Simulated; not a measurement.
# VCl2, PBE: a self-consistent calculation at fixed positions

Program: an electronic-structure code (development build), plane waves with its own PAW datasets. The cell matches entry 1528165 of the Crystallography Open Database, at 1.016 times its volume per atom.

## Input

Lengths are in Å, energies in eV and positions fractional. Keys for the starting density, mixing and convergence are left out.

```yaml
crystal:
  lattice:
    - [3.61871286, 0.0, 0.0]
    - [-1.80935643, 3.1338958, 0.0]
    - [0.0, 0.0, 5.86030443]
  atoms:
    - { symbol: V, position: [0.0, 0.0, 0.0], spin: 2, spin_axis: [1.0, 0.0, 0.0] }
    - { symbol: Cl, position: [0.3333, 0.6667, 0.25] }
    - { symbol: Cl, position: [0.6667, 0.3333, 0.75] }
kpoints:
  mp_grid: { grid: [6, 6, 3], shift: [0.0, 0.0, 0.5] }
magnetization:
  noncollinear: true
  spin_orbit: false
  spin_spiral: { q: [-0.059, -0.454, -0.069] }
scf:
  occupations: { method: fermi_dirac }
hamiltonian:
  pseudopotentials: { kind: paw }
  xc: pbe
basis:
  ecutwfc: 420
```

## Result

- Free energy: -5074.8346 eV per cell, -1691.6115 eV per atom (its zero depends on the PAW datasets)
- Energy extrapolated to zero smearing: -5074.8339 eV per cell
- Valence electrons: 27
- k-points at the start of the run: 56
- Spin: spinor wavefunctions

Electrons near each atom are the smooth valence density's integral over a sphere (radii in Å: V 1.40, Cl 1.28). The spheres may overlap, only waves up to 11 Å⁻¹ are summed, and the values aren't ionic charges. The spin moments are the program's own, under a smooth weight round each atom that overlaps its neighbours', so an atom can show some of a neighbour's spin and they needn't add up to the total. Each is in the spiral's frame at its atom.

| Atom | Electrons | Spin moment (x, y, z), μB |
|---|---|---|
| V 1 | 11.86 | 2.32, 0.00, 0.00 |
| Cl 2 | 6.23 | 0.01, -0.01, 0.00 |
| Cl 3 | 6.23 | 0.01, 0.01, 0.00 |

Long-wave Fourier components of the smooth valence density, as its integral over the cell times exp(-iG·r), in electrons:

| h k l | d, Å | Re | Im |
|---|---|---|---|
| 0 0 1 | 5.860 | 11.2 | 0.00 |
| 1 -1 0 | 3.134 | 4.87 | 0.00 |
| 0 1 0 | 3.134 | 4.89 | 0.00 |
| 1 0 0 | 3.134 | 4.88 | 0.00 |
| 0 0 2 | 2.930 | 1.49 | 0.00 |
| 1 -1 1 | 2.764 | 13.2 | 0.00 |
| 1 -1 -1 | 2.764 | 2.51 | 0.00 |
| 0 1 1 | 2.764 | 13.2 | 0.00 |
| 0 1 -1 | 2.764 | 2.52 | 0.00 |
| 1 0 1 | 2.764 | 2.50 | 0.00 |
| 1 0 -1 | 2.764 | 13.2 | 0.00 |
| 1 -1 2 | 2.140 | 8.06 | 0.00 |
| 1 -1 -2 | 2.140 | 7.93 | 0.00 |
| 0 1 2 | 2.140 | 8.05 | 0.00 |

This state isn't known to be the ground state.
